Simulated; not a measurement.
# P2Tl2O8, r2SCAN: a self-consistent calculation at fixed positions

Program: an electronic-structure code (development build), plane waves with its own PAW datasets. The cell is strained, with displaced atoms. It was generated, and needn't be a real material.

## Input

Lengths are in Å, energies in eV and positions fractional. Keys for the starting density, mixing and convergence are left out.

```yaml
crystal:
  lattice:
    - [2.68522, 3.969103, 0.00144]
    - [2.692095, -3.973734, -0.010906]
    - [0.012407, -0.010899, -7.016599]
  atoms:
    - { symbol: P, position: [0.36838, 0.661586, 0.742796] }
    - { symbol: P, position: [0.664915, 0.360818, 0.262707] }
    - { symbol: Tl, position: [0.991367, 0.998541, 0.002753] }
    - { symbol: Tl, position: [0.005936, 0.999245, 0.490707] }
    - { symbol: O, position: [0.736597, 0.765018, 0.748495] }
    - { symbol: O, position: [0.284302, 0.229763, 0.251644] }
    - { symbol: O, position: [0.755129, 0.708325, 0.237969] }
    - { symbol: O, position: [0.211176, 0.295512, 0.750737] }
    - { symbol: O, position: [0.245436, 0.744256, 0.930571] }
    - { symbol: O, position: [0.731062, 0.232528, 0.442992] }
    - { symbol: O, position: [0.739687, 0.232797, 0.060548] }
    - { symbol: O, position: [0.260543, 0.756945, 0.567184] }
kpoints:
  mp_grid: { grid: [4, 4, 3], shift: [0.0, 0.0, 0.0] }
magnetization:
  spin_polarized: false
scf:
  occupations: { method: tetrahedron }
  lower_state_search: "off"
hamiltonian:
  pseudopotentials: { kind: paw }
  xc: r2scan
basis:
  ecutwfc: 500
```

## Result

- Free energy: -28982.5947 eV per cell, -2415.2162 eV per atom (its zero depends on the PAW datasets)
- Valence electrons: 84
- k-points at the start of the run: 26
- Spin: not polarised

Electrons near each atom are the smooth valence density's integral over a sphere (radii in Å: P 1.39, Tl 1.40, O 0.95). The spheres may overlap, only waves up to 11 Å⁻¹ are summed, and the values aren't ionic charges.

| Atom | Electrons |
|---|---|
| P 1 | 9.06 |
| P 2 | 8.68 |
| Tl 3 | 11.50 |
| Tl 4 | 11.43 |
| O 5 | 5.83 |
| O 6 | 5.81 |
| O 7 | 5.90 |
| O 8 | 5.84 |
| O 9 | 5.91 |
| O 10 | 5.98 |
| O 11 | 5.86 |
| O 12 | 6.03 |

Long-wave Fourier components of the smooth valence density, as the integral over the cell of the density times exp(-iG·r), in electrons:

| h k l | d, Å | Re | Im |
|---|---|---|---|
| 0 0 1 | 7.016 | -0.12 | -0.12 |
| 0 1 0 | 4.456 | 14.8 | 0.42 |
| 1 0 0 | 4.449 | 13.9 | 0.59 |
| 1 -1 0 | 3.971 | 14.3 | 0.72 |
| 0 1 1 | 3.770 | -12.0 | -0.66 |
| 1 0 1 | 3.760 | 12.2 | 2.06 |
| 1 0 -1 | 3.756 | -10.4 | 0.04 |
| 0 1 -1 | 3.754 | 11.3 | 1.55 |
| 0 0 2 | 3.508 | 5.86 | 0.02 |
| 1 -1 -1 | 3.461 | 10.4 | 2.09 |
| 1 -1 1 | 3.452 | -9.55 | -0.46 |
| 0 1 2 | 2.763 | 16.9 | -0.31 |
| 1 0 2 | 2.756 | 14.2 | 1.13 |
| 1 0 -2 | 2.753 | 12.5 | -0.12 |

This state isn't known to be the ground state.
